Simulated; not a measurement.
# Fe2RhB2, r2SCAN: a self-consistent calculation at fixed positions

Program: an electronic-structure code (development build), plane waves with its own PAW datasets. The cell is a known structure type with other elements put in, at an estimated volume. It was generated, and needn't be a real material.

## Input

Lengths are in Å, energies in eV and positions fractional. Keys for the starting density, mixing and convergence are left out.

```yaml
crystal:
  lattice:
    - [2.898984, 0.0, 0.0]
    - [1.449492, -5.456792, 0.0]
    - [0.0, 0.0, -2.834093]
  atoms:
    - { symbol: Fe, position: [0.14596, 0.70808, 0.0] }
    - { symbol: Fe, position: [0.85404, 0.29192, 0.0] }
    - { symbol: Rh, position: [0.5, 0.0, 0.5] }
    - { symbol: B, position: [0.7068, 0.5864, 0.5] }
    - { symbol: B, position: [0.2932, 0.4136, 0.5] }
kpoints:
  mp_grid: { grid: [6, 4, 6], shift: [0.5, 0.5, 0.0] }
magnetization:
  spin_polarized: false
scf:
  occupations: { method: fermi_dirac }
  lower_state_search: "off"
hamiltonian:
  pseudopotentials: { kind: paw }
  xc: r2scan
basis:
  ecutwfc: 500
```

## Result

- Free energy: -15699.8152 eV per cell, -3139.9630 eV per atom (its zero depends on the PAW datasets)
- Energy extrapolated to zero smearing: -15699.7062 eV per cell
- Valence electrons: 55
- k-points at the start of the run: 48
- Spin: not polarised

Electrons near each atom are the smooth valence density's integral over a sphere (radii in Å: Fe 1.40, Rh 1.40, B 1.15). The spheres may overlap, only waves up to 11 Å⁻¹ are summed, and the values aren't ionic charges.

| Atom | Electrons |
|---|---|
| Fe 1 | 16.56 |
| Fe 2 | 16.56 |
| Rh 3 | 16.64 |
| B 4 | 3.54 |
| B 5 | 3.54 |

Long-wave Fourier components of the smooth valence density, as its integral over the cell times exp(-iG·r), in electrons:

| h k l | d, Å | Re | Im |
|---|---|---|---|
| 0 1 0 | 5.457 | 3.13 | 0.00 |
| 0 0 1 | 2.834 | 9.48 | 0.00 |
| 1 0 0 | 2.802 | 2.64 | 0.00 |
| 1 1 0 | 2.802 | 2.64 | 0.00 |
| 0 2 0 | 2.728 | -7.73 | 0.00 |
| 0 1 1 | 2.515 | -12.6 | 0.00 |
| 0 1 -1 | 2.515 | -12.6 | 0.00 |
| 1 2 0 | 2.267 | -24.2 | 0.00 |
| 1 -1 0 | 2.267 | -24.2 | 0.00 |
| 1 0 1 | 1.992 | 17.0 | 0.00 |
| 1 0 -1 | 1.992 | 17.0 | 0.00 |
| 1 1 1 | 1.992 | 17.0 | 0.00 |
| 1 1 -1 | 1.992 | 17.0 | 0.00 |
| 0 2 1 | 1.966 | -21.1 | 0.00 |

This state isn't known to be the ground state.
